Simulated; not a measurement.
# Al8Ce4, r2SCAN: a self-consistent calculation at fixed positions

Program: an electronic-structure code (development build), plane waves with its own PAW datasets. The cell is disordered. It was generated, and needn't be a real material.

## Input

Lengths are in Å, energies in eV and positions fractional. Keys for the starting density, mixing and convergence are left out.

```yaml
crystal:
  lattice:
    - [8.664837, 0.141864, 0.682604]
    - [-0.375349, 6.127523, -0.310621]
    - [-0.258582, 0.216143, 5.068839]
  atoms:
    - { symbol: Al, position: [0.462507, 0.874895, 0.50313] }
    - { symbol: Al, position: [0.197877, 0.987355, 0.13271] }
    - { symbol: Al, position: [0.570252, 0.168558, 0.774423] }
    - { symbol: Al, position: [0.410301, 0.560015, 0.782602] }
    - { symbol: Al, position: [0.211009, 0.432365, 0.089177] }
    - { symbol: Al, position: [0.580899, 0.821252, 0.039503] }
    - { symbol: Al, position: [0.962345, 0.673785, 0.15375] }
    - { symbol: Al, position: [0.971867, 0.920956, 0.526849] }
    - { symbol: Ce, position: [0.123232, 0.333045, 0.59313] }
    - { symbol: Ce, position: [0.51403, 0.379108, 0.275421] }
    - { symbol: Ce, position: [0.859584, 0.115116, 0.050395] }
    - { symbol: Ce, position: [0.776653, 0.561022, 0.698506] }
kpoints:
  mp_grid: { grid: [2, 3, 4], shift: [0.0, 0.0, 0.5] }
magnetization:
  spin_polarized: false
scf:
  occupations: { method: fermi_dirac }
  lower_state_search: standard
hamiltonian:
  pseudopotentials: { kind: paw }
  xc: r2scan
basis:
  ecutwfc: 500
```

## Result

- Free energy: -30679.2586 eV per cell, -2556.6049 eV per atom (its zero depends on the PAW datasets)
- Energy extrapolated to zero smearing: -30678.9339 eV per cell
- Valence electrons: 72
- k-points at the start of the run: 12
- Spin: not polarised

Electrons near each atom are the smooth valence density's integral over a sphere (radii in Å: Al 1.40, Ce 1.40). The spheres may overlap, only waves up to 11 Å⁻¹ are summed, and the values aren't ionic charges.

| Atom | Electrons |
|---|---|
| Al 1 | 2.15 |
| Al 2 | 1.87 |
| Al 3 | 2.34 |
| Al 4 | 2.47 |
| Al 5 | 2.42 |
| Al 6 | 2.30 |
| Al 7 | 2.21 |
| Al 8 | 2.26 |
| Ce 9 | 9.52 |
| Ce 10 | 9.50 |
| Ce 11 | 9.45 |
| Ce 12 | 9.49 |

Long-wave Fourier components of the smooth valence density, as its integral over the cell times exp(-iG·r), in electrons:

| h k l | d, Å | Re | Im |
|---|---|---|---|
| 1 0 0 | 8.679 | 2.79 | 8.70 |
| 0 1 0 | 6.140 | -10.6 | -12.7 |
| 1 -1 0 | 5.131 | 9.54 | 2.96 |
| 0 0 1 | 5.078 | -0.47 | 1.41 |
| 1 1 0 | 4.902 | 1.45 | -0.91 |
| 1 0 1 | 4.438 | -2.39 | 12.5 |
| 2 0 0 | 4.340 | 2.91 | 0.24 |
| 1 0 -1 | 4.330 | 3.44 | 0.04 |
| 0 1 -1 | 3.920 | 11.7 | 5.08 |
| 0 1 1 | 3.906 | 4.52 | -4.21 |
| 1 -1 1 | 3.645 | -3.37 | 1.87 |
| 2 -1 0 | 3.627 | 5.52 | 8.25 |
| 1 -1 -1 | 3.574 | -1.19 | 5.85 |
| 1 1 1 | 3.550 | 17.5 | -6.93 |

This state isn't known to be the ground state.
